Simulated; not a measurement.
# NbPd2Mn, PBE: a self-consistent calculation at fixed positions

Program: an electronic-structure code (development build), plane waves with its own PAW datasets. The cell is a known structure type with other elements put in, then strained and with its atoms displaced. It was generated, and needn't be a real material.

## Input

Lengths are in Å, energies in eV and positions fractional. Keys for the starting density, mixing and convergence are left out.

```yaml
crystal:
  lattice:
    - [0.127598, 3.182762, 3.201539]
    - [3.115495, 0.117908, 3.211229]
    - [3.096588, 3.173545, 0.136815]
  atoms:
    - { symbol: Nb, position: [0.06642, 0.906421, 0.0036] }
    - { symbol: Pd, position: [0.27792, 0.244307, 0.204546] }
    - { symbol: Pd, position: [0.703419, 0.713832, 0.82591] }
    - { symbol: Mn, position: [0.548122, 0.552649, 0.469792] }
kpoints:
  mp_grid: { grid: [5, 5, 5], shift: [0.0, 0.5, 0.5] }
magnetization:
  spin_polarized: false
scf:
  occupations: { method: gaussian, width: 0.2956 }
  lower_state_search: "off"
hamiltonian:
  pseudopotentials: { kind: paw }
  xc: pbe
basis:
  ecutwfc: 420
```

## Result

- Free energy: -22394.6947 eV per cell, -5598.6737 eV per atom (its zero depends on the PAW datasets)
- Energy extrapolated to zero smearing: -22394.5527 eV per cell
- Valence electrons: 64
- k-points at the start of the run: 63
- Spin: not polarised

Electrons near each atom are the smooth valence density's integral over a sphere (radii in Å: Nb 1.40, Pd 1.40, Mn 1.40). The spheres may overlap, only waves up to 11 Å⁻¹ are summed, and the values aren't ionic charges.

| Atom | Electrons |
|---|---|
| Nb 1 | 11.70 |
| Pd 2 | 17.72 |
| Pd 3 | 17.78 |
| Mn 4 | 14.83 |

Long-wave Fourier components of the smooth valence density, as its integral over the cell times exp(-iG·r), in electrons:

| h k l | d, Å | Re | Im |
|---|---|---|---|
| 1 1 1 | 3.725 | -3.70 | 6.18 |
| 0 1 0 | 3.543 | -6.66 | 7.87 |
| 1 0 0 | 3.525 | -9.67 | -0.20 |
| 0 0 1 | 3.515 | 6.36 | -3.26 |
| 1 1 0 | 3.134 | -6.76 | -9.47 |
| 1 0 1 | 3.116 | -6.69 | -3.38 |
| 0 1 1 | 3.038 | -6.37 | 1.42 |
| 2 1 1 | 2.254 | 27.4 | -4.28 |
| 1 2 1 | 2.234 | 25.9 | 1.03 |
| 1 1 2 | 2.213 | 27.8 | -1.56 |
| 0 1 -1 | 2.167 | 24.8 | 1.72 |
| 1 -1 0 | 2.139 | 26.2 | -4.41 |
| 1 0 -1 | 2.132 | 23.8 | -3.31 |
| 2 2 1 | 1.936 | -3.89 | 6.36 |

This state isn't known to be the ground state.
